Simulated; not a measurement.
# Lu2Sr2Cu2S6, PBEsol: a self-consistent calculation at fixed positions

Program: an electronic-structure code (development build), plane waves with its own PAW datasets. The cell is strained, with displaced atoms. It was generated, and needn't be a real material.

## Input

Lengths are in Å, energies in eV and positions fractional. Keys for the starting density, mixing and convergence are left out.

```yaml
crystal:
  lattice:
    - [3.838542, -0.011495, -0.008183]
    - [1.938302, -6.361167, 0.011996]
    - [0.020967, 0.024896, -9.750657]
  atoms:
    - { symbol: Lu, position: [0.998429, 0.992035, 0.001776] }
    - { symbol: Lu, position: [0.012597, 0.983098, 0.502186] }
    - { symbol: Sr, position: [0.745383, 0.501567, 0.730208] }
    - { symbol: Sr, position: [0.268355, 0.511229, 0.292775] }
    - { symbol: Cu, position: [0.472384, 0.059896, 0.72616] }
    - { symbol: Cu, position: [0.560393, 0.927183, 0.263761] }
    - { symbol: S, position: [0.43368, 0.263328, 0.93007] }
    - { symbol: S, position: [0.604168, 0.746728, 0.40258] }
    - { symbol: S, position: [0.637508, 0.729677, 0.053751] }
    - { symbol: S, position: [0.415381, 0.267628, 0.584235] }
    - { symbol: S, position: [0.052271, 0.858926, 0.75673] }
    - { symbol: S, position: [0.919671, 0.180196, 0.252255] }
kpoints:
  mp_grid: { grid: [5, 3, 2], shift: [0.5, 0.0, 0.0] }
magnetization:
  spin_polarized: false
scf:
  occupations: { method: fermi_dirac, width: 0.0198 }
  lower_state_search: "off"
hamiltonian:
  pseudopotentials: { kind: paw }
  xc: pbesol
basis:
  ecutwfc: 420
```

## Result

- Free energy: -54711.1011 eV per cell, -4559.2584 eV per atom (its zero depends on the PAW datasets)
- Energy extrapolated to zero smearing: -54711.1011 eV per cell
- Valence electrons: 144
- k-points at the start of the run: 16
- Spin: not polarised

Electrons near each atom are the smooth valence density's integral over a sphere (radii in Å: Lu 1.40, Sr 1.40, Cu 1.40, S 1.32). The spheres may overlap, only waves up to 11 Å⁻¹ are summed, and the values aren't ionic charges.

| Atom | Electrons |
|---|---|
| Lu 1 | 23.06 |
| Lu 2 | 23.02 |
| Sr 3 | 8.08 |
| Sr 4 | 8.17 |
| Cu 5 | 19.35 |
| Cu 6 | 19.42 |
| S 7 | 5.42 |
| S 8 | 6.33 |
| S 9 | 5.41 |
| S 10 | 5.84 |
| S 11 | 5.58 |
| S 12 | 5.44 |

Long-wave Fourier components of the smooth valence density, as its integral over the cell times exp(-iG·r), in electrons:

| h k l | d, Å | Re | Im |
|---|---|---|---|
| 0 0 1 | 9.751 | -6.69 | 0.31 |
| 0 1 0 | 6.355 | 64.8 | 4.74 |
| 0 1 -1 | 5.337 | -16.1 | -1.60 |
| 0 1 1 | 5.312 | 13.9 | 0.58 |
| 0 0 2 | 4.875 | -2.33 | 0.23 |
| 0 1 -2 | 3.878 | 21.5 | 5.63 |
| 0 1 2 | 3.859 | 11.9 | -2.16 |
| 1 1 0 | 3.681 | 6.92 | 4.45 |
| 1 0 0 | 3.668 | 2.05 | 4.05 |
| 1 1 1 | 3.446 | 0.31 | 0.17 |
| 1 1 -1 | 3.441 | 5.79 | -0.67 |
| 1 0 1 | 3.440 | 7.62 | 2.64 |
| 1 0 -1 | 3.427 | -0.20 | 3.71 |
| 0 0 3 | 3.250 | 19.1 | 0.39 |

This state isn't known to be the ground state.
